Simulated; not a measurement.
# O2RbEr, BLYP +U with spin-orbit coupling: a self-consistent calculation at fixed positions

Program: an electronic-structure code (development build), plane waves with its own PAW datasets. The cell is a known structure type with other elements put in, at an estimated volume. It was generated, and needn't be a real material.

## Input

Lengths are in Å, energies in eV and positions fractional. Keys for the starting density, mixing and convergence are left out.

```yaml
crystal:
  lattice:
    - [1.766011, 3.058819, 0.0]
    - [-1.766011, 3.058819, 0.0]
    - [0.0, -2.039209, 6.402509]
  atoms:
    - { symbol: O, position: [0.22, 0.22, 0.66] }
    - { symbol: O, position: [0.78, 0.78, 0.34] }
    - { symbol: Rb, position: [0.0, 0.0, 0.0] }
    - { symbol: Er, position: [0.5, 0.5, 0.5] }
kpoints:
  mp_grid: { grid: [6, 6, 3], shift: [0.0, 0.0, 0.0] }
magnetization:
  noncollinear: true
  spin_orbit: true
scf:
  occupations: { method: fermi_dirac, width: 0.0675 }
hamiltonian:
  pseudopotentials: { kind: paw_fr }
  xc: blyp
  hubbard:
    projectors: all-electron-ortho-atomic
    sites: [{ species: Er, l: f, u_eff: 1.49 }]
basis:
  ecutwfc: 420
```

## Result

- Free energy: -16546.5624 eV per cell, -4136.6406 eV per atom (its zero depends on the PAW datasets)
- Energy extrapolated to zero smearing: -16546.5274 eV per cell
- Valence electrons: 43
- k-points at the start of the run: 34
- Spin: spinor wavefunctions, with every site's spin moment under 0.01 μB

Electrons near each atom are the smooth valence density's integral over a sphere (radii in Å: O 0.95, Rb 1.40, Er 1.40). The spheres may overlap, only waves up to 11 Å⁻¹ are summed, and the values aren't ionic charges.

| Atom | Electrons |
|---|---|
| O 1 | 5.68 |
| O 2 | 5.68 |
| Rb 3 | 7.51 |
| Er 4 | 20.11 |

Eigenvalues of the Hubbard occupation matrices (spin and orbital together):

- Er 4 4f: 0.05 0.05 0.58 0.58 0.99 0.99 1.00 1.00 1.00 1.00 1.00 1.00 1.00 1.00

Long-wave Fourier components of the smooth valence density, as its integral over the cell times exp(-iG·r), in electrons:

| h k l | d, Å | Re | Im |
|---|---|---|---|
| 0 0 1 | 6.402 | -18.5 | 0.00 |
| 0 0 2 | 3.201 | 15.4 | 0.00 |
| 1 0 0 | 3.021 | -8.55 | 0.00 |
| 0 1 0 | 3.021 | -8.55 | 0.00 |
| 1 1 -1 | 3.021 | -8.55 | 0.00 |
| 1 0 -1 | 2.915 | 9.81 | 0.00 |
| 0 1 -1 | 2.915 | 9.81 | 0.00 |
| 1 1 0 | 2.915 | 9.81 | 0.00 |
| 1 0 1 | 2.580 | 22.4 | 0.00 |
| 0 1 1 | 2.580 | 22.4 | 0.00 |
| 1 1 -2 | 2.580 | 22.4 | 0.00 |
| 1 0 -2 | 2.393 | -3.25 | 0.00 |
| 1 1 1 | 2.393 | -3.25 | 0.00 |
| 0 1 -2 | 2.393 | -3.25 | 0.00 |

A later search on this cell and these settings reached a state 486 meV per atom lower, so the state above isn't the ground state. An open f shell has many self-consistent states, and a run often ends in a higher one.
